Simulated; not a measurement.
# Rb2Hg2Si2Se8, LDA: a self-consistent calculation at fixed positions

Program: an electronic-structure code (development build), plane waves with its own PAW datasets. The cell is a known structure type with other elements put in, at an estimated volume. It was generated, and needn't be a real material.

## Input

Lengths are in Å, energies in eV and positions fractional. Keys for the starting density, mixing and convergence are left out.

```yaml
crystal:
  lattice:
    - [-11.293607, 0.0, 0.0]
    - [0.0, -5.535423, 3.353815]
    - [0.0, 5.535423, 3.353815]
  atoms:
    - { symbol: Rb, position: [0.0, 0.99968, 0.99968] }
    - { symbol: Rb, position: [0.5, 0.99968, 0.99968] }
    - { symbol: Hg, position: [0.75, 0.60214, 0.26426] }
    - { symbol: Hg, position: [0.25, 0.26426, 0.60214] }
    - { symbol: Si, position: [0.75, 0.26324, 0.69656] }
    - { symbol: Si, position: [0.25, 0.69656, 0.26324] }
    - { symbol: Se, position: [0.41699, 0.92513, 0.46627] }
    - { symbol: Se, position: [0.58301, 0.46627, 0.92513] }
    - { symbol: Se, position: [0.08301, 0.92513, 0.46627] }
    - { symbol: Se, position: [0.91699, 0.46627, 0.92513] }
    - { symbol: Se, position: [0.75, 0.89248, 0.69392] }
    - { symbol: Se, position: [0.25, 0.69392, 0.89248] }
    - { symbol: Se, position: [0.75, 0.18434, 0.30746] }
    - { symbol: Se, position: [0.25, 0.30746, 0.18434] }
kpoints:
  mp_grid: { grid: [2, 3, 3], shift: [0.0, 0.5, 0.5] }
magnetization:
  spin_polarized: false
scf:
  occupations: { method: fermi_dirac }
  lower_state_search: "off"
hamiltonian:
  pseudopotentials: { kind: paw }
  xc: lda
basis:
  ecutwfc: 420
```

## Result

- Free energy: -77675.6049 eV per cell, -5548.2575 eV per atom (its zero depends on the PAW datasets)
- Energy extrapolated to zero smearing: -77675.4260 eV per cell
- Valence electrons: 194
- k-points at the start of the run: 8
- Spin: not polarised

Electrons near each atom are the smooth valence density's integral over a sphere (radii in Å: Rb 1.40, Hg 1.40, Si 1.40, Se 1.40). The spheres may overlap, only waves up to 11 Å⁻¹ are summed, and the values aren't ionic charges.

| Atom | Electrons |
|---|---|
| Rb 1 | 7.46 |
| Rb 2 | 7.46 |
| Hg 3 | 18.55 |
| Hg 4 | 18.55 |
| Si 5 | 3.38 |
| Si 6 | 3.38 |
| Se 7 | 14.93 |
| Se 8 | 14.93 |
| Se 9 | 14.93 |
| Se 10 | 14.93 |
| Se 11 | 14.98 |
| Se 12 | 14.98 |
| Se 13 | 14.95 |
| Se 14 | 14.95 |

Long-wave Fourier components of the smooth valence density, as its integral over the cell times exp(-iG·r), in electrons:

| h k l | d, Å | Re | Im |
|---|---|---|---|
| 0 0 1 | 5.737 | 1.89 | -4.19 |
| 0 1 0 | 5.737 | 1.89 | -4.19 |
| 2 0 0 | 5.647 | -54.0 | 0.00 |
| 0 1 -1 | 5.535 | -34.3 | 0.00 |
| 1 0 1 | 5.115 | 8.72 | 11.0 |
| 1 0 -1 | 5.115 | -8.72 | 11.0 |
| 1 1 0 | 5.115 | -8.72 | -11.0 |
| 1 -1 0 | 5.115 | 8.72 | -11.0 |
| 1 1 -1 | 4.971 | 26.0 | 0.00 |
| 1 -1 1 | 4.971 | -26.0 | 0.00 |
| 2 0 1 | 4.024 | 18.2 | 12.9 |
| 2 0 -1 | 4.024 | 18.2 | -12.9 |
| 2 1 0 | 4.024 | 18.2 | 12.9 |
| 2 -1 0 | 4.024 | 18.2 | -12.9 |

This state isn't known to be the ground state.
